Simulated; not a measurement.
# BaOs, PBEsol: a self-consistent calculation at fixed positions

Program: an electronic-structure code (development build), plane waves with its own PAW datasets. The cell is a known structure type with other elements put in, at an estimated volume. It was generated, and needn't be a real material.

## Input

Lengths are in Å, energies in eV and positions fractional. Keys for the starting density, mixing and convergence are left out.

```yaml
crystal:
  lattice:
    - [0.0, 2.866122, 2.866122]
    - [2.866122, 0.0, 2.866122]
    - [2.866122, 2.866122, 0.0]
  atoms:
    - { symbol: Ba, position: [0.0, 0.0, 0.0] }
    - { symbol: Os, position: [0.5, 0.5, 0.5] }
kpoints:
  mp_grid: { grid: [5, 5, 5], shift: [0.0, 0.0, 0.0] }
magnetization:
  spin_polarized: false
scf:
  occupations: { method: gaussian, width: 0.185 }
  lower_state_search: "off"
hamiltonian:
  pseudopotentials: { kind: paw }
  xc: pbesol
basis:
  ecutwfc: 420
```

## Result

- Free energy: -17109.4940 eV per cell, -8554.7470 eV per atom (its zero depends on the PAW datasets)
- Energy extrapolated to zero smearing: -17109.4599 eV per cell
- Valence electrons: 26
- k-points at the start of the run: 10
- Spin: not polarised

Electrons near each atom are the smooth valence density's integral over a sphere (radii in Å: Ba 1.40, Os 1.40). The spheres may overlap, only waves up to 11 Å⁻¹ are summed, and the values aren't ionic charges.

| Atom | Electrons |
|---|---|
| Ba 1 | 7.71 |
| Os 2 | 14.84 |

Long-wave Fourier components of the smooth valence density, as its integral over the cell times exp(-iG·r), in electrons:

| h k l | d, Å | Re | Im |
|---|---|---|---|
| 0 0 1 | 3.309 | -5.99 | 0.00 |
| 0 1 0 | 3.309 | -5.99 | 0.00 |
| 1 0 0 | 3.309 | -5.99 | 0.00 |
| 1 1 1 | 3.309 | -5.99 | 0.00 |
| 0 1 1 | 2.866 | 11.8 | 0.00 |
| 1 0 1 | 2.866 | 11.8 | 0.00 |
| 1 1 0 | 2.866 | 11.8 | 0.00 |
| 0 1 -1 | 2.027 | 6.24 | 0.00 |
| 1 0 -1 | 2.027 | 6.24 | 0.00 |
| 1 1 2 | 2.027 | 6.24 | 0.00 |
| 1 -1 0 | 2.027 | 6.24 | 0.00 |
| 1 2 1 | 2.027 | 6.24 | 0.00 |
| 2 1 1 | 2.027 | 6.24 | 0.00 |
| 0 1 2 | 1.728 | -3.52 | 0.00 |

This state isn't known to be the ground state.
